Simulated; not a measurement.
# AlLiGe, a composed functional: a self-consistent calculation at fixed positions

Program: an electronic-structure code (development build), plane waves with its own PAW datasets. The cell is a known structure type with other elements put in, then strained and with its atoms displaced. It was generated, and needn't be a real material.

## Input

Lengths are in Å, energies in eV and positions fractional. Keys for the starting density, mixing and convergence are left out.

```yaml
crystal:
  lattice:
    - [-0.002615, 3.129864, 3.0693]
    - [3.08533, 0.00304, 3.063646]
    - [3.067377, 3.106257, 0.020993]
  atoms:
    - { symbol: Al, position: [0.987487, 0.008051, 0.983457] }
    - { symbol: Li, position: [0.49332, 0.461675, 0.598874] }
    - { symbol: Ge, position: [0.219389, 0.300047, 0.187562] }
kpoints:
  mp_grid: { grid: [5, 5, 5], shift: [0.5, 0.0, 0.5] }
magnetization:
  spin_polarized: false
scf:
  occupations: { method: fermi_dirac }
  lower_state_search: "off"
hamiltonian:
  pseudopotentials: { kind: paw }
  xc: { exchange: b88, correlation: lyp }
basis:
  ecutwfc: 420
```

## Result

- Free energy: -5051.3371 eV per cell, -1683.7790 eV per atom (its zero depends on the PAW datasets)
- Energy extrapolated to zero smearing: -5051.3366 eV per cell
- Valence electrons: 20
- k-points at the start of the run: 63
- Spin: not polarised

Electrons near each atom are the smooth valence density's integral over a sphere (radii in Å: Al 1.40, Li 1.40, Ge 1.40). The spheres may overlap, only waves up to 11 Å⁻¹ are summed, and the values aren't ionic charges.

| Atom | Electrons |
|---|---|
| Al 1 | 1.99 |
| Li 2 | 3.03 |
| Ge 3 | 13.16 |

Long-wave Fourier components of the smooth valence density, as the integral over the cell of the density times exp(-iG·r), in electrons:

| h k l | d, Å | Re | Im |
|---|---|---|---|
| 1 0 0 | 3.572 | 0.93 | -10.5 |
| 1 1 1 | 3.568 | -3.89 | 11.2 |
| 0 1 0 | 3.564 | -4.39 | -10.8 |
| 0 0 1 | 3.536 | 3.35 | -8.51 |
| 1 0 1 | 3.116 | -6.18 | -6.47 |
| 0 1 1 | 3.078 | -7.58 | -1.46 |
| 1 1 0 | 3.056 | -7.46 | 1.75 |
| 1 -1 0 | 2.197 | 8.33 | 3.46 |
| 2 1 1 | 2.191 | 8.45 | 3.01 |
| 1 1 2 | 2.183 | 6.94 | 3.49 |
| 1 2 1 | 2.174 | 9.23 | -0.50 |
| 0 1 -1 | 2.172 | 6.80 | -3.83 |
| 1 0 -1 | 2.163 | 8.66 | -0.61 |
| 2 0 1 | 1.881 | -6.24 | 5.50 |

This state isn't known to be the ground state.
